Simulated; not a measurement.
# Ca2Tl4Rh4, PBE: a self-consistent calculation at fixed positions

Program: an electronic-structure code (development build), plane waves with its own PAW datasets. The cell is a known structure type with other elements put in, at an estimated volume. It was generated, and needn't be a real material.

## Input

Lengths are in Å, energies in eV and positions fractional. Keys for the starting density, mixing and convergence are left out.

```yaml
crystal:
  lattice:
    - [0.0, 5.485922, 3.462543]
    - [0.0, -5.485922, 3.462543]
    - [6.296936, 0.0, -3.462543]
  atoms:
    - { symbol: Ca, position: [0.0, 0.0, 0.0] }
    - { symbol: Ca, position: [0.75, 0.25, 0.5] }
    - { symbol: Tl, position: [0.3245, 0.6755, 0.0] }
    - { symbol: Tl, position: [0.6755, 0.3245, 0.0] }
    - { symbol: Tl, position: [0.4255, 0.5745, 0.5] }
    - { symbol: Tl, position: [0.0745, 0.9255, 0.5] }
    - { symbol: Rh, position: [0.3707, 0.3707, 0.7414] }
    - { symbol: Rh, position: [0.6293, 0.6293, 0.2586] }
    - { symbol: Rh, position: [0.3793, 0.8793, 0.7586] }
    - { symbol: Rh, position: [0.1207, 0.6207, 0.2414] }
kpoints:
  mp_grid: { grid: [4, 4, 3], shift: [0.0, 0.0, 0.5] }
magnetization:
  spin_polarized: false
scf:
  occupations: { method: gaussian, width: 0.124 }
  lower_state_search: "off"
hamiltonian:
  pseudopotentials: { kind: paw }
  xc: pbe
basis:
  ecutwfc: 420
```

## Result

- Free energy: -75018.7254 eV per cell, -7501.8725 eV per atom (its zero depends on the PAW datasets)
- Energy extrapolated to zero smearing: -75018.6933 eV per cell
- Valence electrons: 140
- k-points at the start of the run: 17
- Spin: not polarised

Electrons near each atom are the smooth valence density's integral over a sphere (radii in Å: Ca 1.40, Tl 1.40, Rh 1.40). The spheres may overlap, only waves up to 11 Å⁻¹ are summed, and the values aren't ionic charges.

| Atom | Electrons |
|---|---|
| Ca 1 | 8.25 |
| Ca 2 | 8.25 |
| Tl 3 | 11.76 |
| Tl 4 | 11.76 |
| Tl 5 | 11.76 |
| Tl 6 | 11.76 |
| Rh 7 | 16.53 |
| Rh 8 | 16.53 |
| Rh 9 | 16.53 |
| Rh 10 | 16.53 |

Long-wave Fourier components of the smooth valence density, as its integral over the cell times exp(-iG·r), in electrons:

| h k l | d, Å | Re | Im |
|---|---|---|---|
| 0 1 0 | 5.310 | -21.7 | 21.7 |
| 0 1 -1 | 5.310 | -21.7 | -21.7 |
| 1 0 0 | 5.310 | -21.7 | -21.7 |
| 1 0 -1 | 5.310 | -21.7 | 21.7 |
| 1 -1 1 | 4.136 | -10.7 | 0.00 |
| 1 -1 -1 | 4.136 | -10.7 | 0.00 |
| 0 1 1 | 3.412 | 17.2 | 17.2 |
| 0 1 -2 | 3.412 | 17.2 | -17.2 |
| 1 0 1 | 3.412 | 17.2 | -17.2 |
| 1 0 -2 | 3.412 | 17.2 | 17.2 |
| 0 0 2 | 3.148 | -3.74 | 0.00 |
| 1 -2 0 | 3.132 | 4.58 | -4.58 |
| 1 -2 1 | 3.132 | 4.59 | 4.59 |
| 2 -1 0 | 3.132 | 4.58 | -4.58 |

This state isn't known to be the ground state.
